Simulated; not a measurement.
# Ta4Te4S4Ga, a composed functional: a self-consistent calculation at fixed positions

Program: an electronic-structure code (development build), plane waves with its own PAW datasets. The cell is a slab in vacuum. It was generated, and needn't be a real material.

## Input

Lengths are in Å, energies in eV and positions fractional. Keys for the starting density, mixing and convergence are left out.

```yaml
crystal:
  lattice:
    - [10.275585, 0.0, 0.0]
    - [0.299712, -7.741853, 0.0]
    - [0.0, 0.0, 12.636001]
  atoms:
    - { symbol: Ta, position: [0.700361, 0.330367, 0.066045] }
    - { symbol: Ta, position: [0.025646, 0.586285, 0.227695] }
    - { symbol: Ta, position: [0.513471, 0.085612, 0.182886] }
    - { symbol: Ta, position: [0.681907, 0.906899, 0.061604] }
    - { symbol: Te, position: [0.975665, 0.842149, 0.042897] }
    - { symbol: Te, position: [0.2399, 0.097982, 0.209749] }
    - { symbol: Te, position: [0.75662, 0.587065, 0.196445] }
    - { symbol: Te, position: [0.980334, 0.35842, 0.033818] }
    - { symbol: S, position: [0.464746, 0.80993, 0.04808] }
    - { symbol: S, position: [0.741849, 0.102508, 0.199539] }
    - { symbol: S, position: [0.244858, 0.592285, 0.187863] }
    - { symbol: S, position: [0.457334, 0.382305, 0.090219] }
    - { symbol: Ga, position: [0.104831, 0.09275, 0.060482] }
kpoints:
  mp_grid: { grid: [2, 3, 1], shift: [0.0, 0.5, 0.0] }
magnetization:
  spin_polarized: false
scf:
  occupations: { method: fermi_dirac }
  lower_state_search: "off"
hamiltonian:
  pseudopotentials: { kind: paw }
  xc: { exchange: r2scan, correlation: pbesol }
basis:
  ecutwfc: 500
```

## Result

- Free energy: -75268.2933 eV per cell, -5789.8687 eV per atom (its zero depends on the PAW datasets)
- Energy extrapolated to zero smearing: -75268.1518 eV per cell
- Valence electrons: 153
- k-points at the start of the run: 4
- Spin: not polarised

Electrons near each atom are the smooth valence density's integral over a sphere (radii in Å: Ta 1.40, Te 1.40, S 1.32, Ga 1.40). The spheres may overlap, only waves up to 11 Å⁻¹ are summed, and the values aren't ionic charges.

| Atom | Electrons |
|---|---|
| Ta 1 | 10.97 |
| Ta 2 | 10.89 |
| Ta 3 | 11.07 |
| Ta 4 | 11.10 |
| Te 5 | 14.18 |
| Te 6 | 14.24 |
| Te 7 | 14.27 |
| Te 8 | 14.20 |
| S 9 | 5.25 |
| S 10 | 5.58 |
| S 11 | 5.23 |
| S 12 | 5.22 |
| Ga 13 | 12.37 |

Long-wave Fourier components of the smooth valence density, as its integral over the cell times exp(-iG·r), in electrons:

| h k l | d, Å | Re | Im |
|---|---|---|---|
| 0 0 1 | 12.636 | 94.7 | -90.4 |
| 1 0 0 | 10.268 | 21.5 | 15.1 |
| 1 0 1 | 7.969 | 21.6 | 10.3 |
| 1 0 -1 | 7.969 | 13.0 | 20.3 |
| 0 1 0 | 7.742 | 10.2 | -9.14 |
| 0 1 1 | 6.601 | 6.85 | -10.6 |
| 0 1 -1 | 6.601 | 15.7 | -5.15 |
| 0 0 2 | 6.318 | 6.10 | -77.4 |
| 1 1 0 | 6.300 | -20.8 | -8.85 |
| 1 -1 0 | 6.070 | -3.29 | -20.2 |
| 1 1 1 | 5.638 | -5.98 | 13.7 |
| 1 1 -1 | 5.638 | 0.56 | -28.2 |
| 1 -1 1 | 5.471 | -19.4 | 1.87 |
| 1 -1 -1 | 5.471 | 24.4 | -7.88 |

This state isn't known to be the ground state.
